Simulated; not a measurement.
# Si4Re4La2, PBE: a self-consistent calculation at fixed positions

Program: an electronic-structure code (development build), plane waves with its own PAW datasets. The cell is strained, with displaced atoms. It was generated, and needn't be a real material.

## Input

Lengths are in Å, energies in eV and positions fractional. Keys for the starting density, mixing and convergence are left out.

```yaml
crystal:
  lattice:
    - [0.040587, 4.188234, -0.008434]
    - [4.223683, 0.041474, -0.01205]
    - [2.162061, 2.136257, -10.878583]
  atoms:
    - { symbol: Si, position: [0.60371, 0.335624, 0.291365] }
    - { symbol: Si, position: [0.371294, 0.649406, 0.712052] }
    - { symbol: Re, position: [0.97203, 0.674963, 0.575556] }
    - { symbol: Re, position: [0.012339, 0.276481, 0.417885] }
    - { symbol: Re, position: [0.47895, 0.169286, 0.575034] }
    - { symbol: Re, position: [0.539169, 0.788646, 0.418587] }
    - { symbol: La, position: [0.148084, 0.908359, 0.173198] }
    - { symbol: La, position: [0.868003, 0.063894, 0.835583] }
    - { symbol: Si, position: [0.722551, 0.492138, 0.061029] }
    - { symbol: Si, position: [0.294044, 0.52383, 0.922889] }
kpoints:
  mp_grid: { grid: [5, 4, 2], shift: [0.5, 0.5, 0.0] }
magnetization:
  spin_polarized: false
scf:
  occupations: { method: fermi_dirac }
  lower_state_search: "off"
hamiltonian:
  pseudopotentials: { kind: paw }
  xc: pbe
basis:
  ecutwfc: 420
```

## Result

- Free energy: -58519.7410 eV per cell, -5851.9741 eV per atom (its zero depends on the PAW datasets)
- Energy extrapolated to zero smearing: -58519.6588 eV per cell
- Valence electrons: 98
- k-points at the start of the run: 20
- Spin: not polarised

Electrons near each atom are the smooth valence density's integral over a sphere (radii in Å: Si 1.40, Re 1.40, La 1.40). The spheres may overlap, only waves up to 11 Å⁻¹ are summed, and the values aren't ionic charges.

| Atom | Electrons |
|---|---|
| Si 1 | 3.82 |
| Si 2 | 3.82 |
| Re 3 | 13.70 |
| Re 4 | 13.80 |
| Re 5 | 13.78 |
| Re 6 | 13.80 |
| La 7 | 8.24 |
| La 8 | 8.27 |
| Si 9 | 3.32 |
| Si 10 | 3.43 |

Long-wave Fourier components of the smooth valence density, as its integral over the cell times exp(-iG·r), in electrons:

| h k l | d, Å | Re | Im |
|---|---|---|---|
| 0 0 1 | 10.868 | -35.7 | -0.94 |
| 0 0 2 | 5.434 | 17.7 | 2.05 |
| 0 1 1 | 4.150 | 2.56 | 0.27 |
| 0 1 0 | 4.141 | 5.81 | 1.09 |
| 1 0 1 | 4.115 | 0.36 | -1.57 |
| 1 0 0 | 4.109 | 4.13 | 1.67 |
| 0 1 2 | 3.657 | 0.89 | 0.35 |
| 0 1 -1 | 3.640 | -0.19 | 0.72 |
| 1 0 2 | 3.632 | -8.34 | 2.69 |
| 0 0 3 | 3.623 | -10.9 | 0.74 |
| 1 0 -1 | 3.619 | 6.00 | -1.79 |
| 0 1 3 | 3.038 | -7.94 | -0.52 |
| 1 0 3 | 3.022 | -3.83 | 0.39 |
| 0 1 -2 | 3.021 | -7.65 | -1.03 |

This state isn't known to be the ground state.
